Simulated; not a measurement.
# Pr2Cr2O8, PBE: a self-consistent calculation at fixed positions

Program: an electronic-structure code (development build), plane waves with its own PAW datasets. The cell is strained, with displaced atoms. It was generated, and needn't be a real material.

## Input

Lengths are in Å, energies in eV and positions fractional. Keys for the starting density, mixing and convergence are left out.

```yaml
crystal:
  lattice:
    - [-3.613354, 3.596683, 3.151722]
    - [3.619603, -3.598283, 3.160689]
    - [3.610858, 3.595787, -3.15355]
  atoms:
    - { symbol: Pr, position: [0.990972, 0.994415, 0.000115] }
    - { symbol: Pr, position: [0.770418, 0.244886, 0.492169] }
    - { symbol: Cr, position: [0.490456, 0.495093, 0.001209] }
    - { symbol: Cr, position: [0.256428, 0.769948, 0.543947] }
    - { symbol: O, position: [0.499154, 0.345224, 0.194933] }
    - { symbol: O, position: [0.083479, 0.38866, 0.327102] }
    - { symbol: O, position: [0.15378, 0.317966, 0.823252] }
    - { symbol: O, position: [0.079409, 0.770201, 0.689019] }
    - { symbol: O, position: [0.23302, 0.921601, 0.307374] }
    - { symbol: O, position: [0.658003, 0.482761, 0.810184] }
    - { symbol: O, position: [0.593697, 0.914043, 0.670606] }
    - { symbol: O, position: [0.686588, 0.853334, 0.177076] }
kpoints:
  mp_grid: { grid: [4, 4, 4], shift: [0.0, 0.0, 0.5] }
magnetization:
  spin_polarized: false
scf:
  occupations: { method: fermi_dirac, width: 0.073 }
  lower_state_search: "off"
hamiltonian:
  pseudopotentials: { kind: paw }
  xc: pbe
basis:
  ecutwfc: 420
```

## Result

- Free energy: -25172.7548 eV per cell, -2097.7296 eV per atom (its zero depends on the PAW datasets)
- Energy extrapolated to zero smearing: -25172.5189 eV per cell
- Valence electrons: 102
- k-points at the start of the run: 32
- Spin: not polarised

Electrons near each atom are the smooth valence density's integral over a sphere (radii in Å: Pr 1.40, Cr 1.40, O 0.95). The spheres may overlap, only waves up to 11 Å⁻¹ are summed, and the values aren't ionic charges.

| Atom | Electrons |
|---|---|
| Pr 1 | 10.54 |
| Pr 2 | 10.46 |
| Cr 3 | 16.51 |
| Cr 4 | 16.14 |
| O 5 | 5.75 |
| O 6 | 5.66 |
| O 7 | 5.82 |
| O 8 | 5.90 |
| O 9 | 5.62 |
| O 10 | 5.68 |
| O 11 | 5.80 |
| O 12 | 5.76 |

Long-wave Fourier components of the smooth valence density, as its integral over the cell times exp(-iG·r), in electrons:

| h k l | d, Å | Re | Im |
|---|---|---|---|
| 1 -1 0 | 5.101 | 3.05 | 0.99 |
| 0 0 1 | 5.098 | 0.00 | 2.34 |
| 0 1 0 | 4.760 | -2.39 | 4.02 |
| 1 0 -1 | 4.751 | -7.76 | 4.16 |
| 0 1 -1 | 4.745 | -2.09 | -4.02 |
| 1 0 0 | 4.743 | -3.80 | -5.55 |
| 1 -1 -1 | 3.615 | 40.2 | 3.21 |
| 1 -1 1 | 3.596 | 41.6 | -3.31 |
| 1 1 -1 | 3.156 | -0.31 | 1.38 |
| 1 -2 0 | 2.878 | -15.2 | 11.2 |
| 0 1 1 | 2.877 | -14.2 | -9.27 |
| 2 -1 -1 | 2.874 | -7.82 | -12.1 |
| 1 0 -2 | 2.873 | -5.51 | -9.60 |
| 1 -2 1 | 2.870 | -11.2 | -9.68 |

This state isn't known to be the ground state.
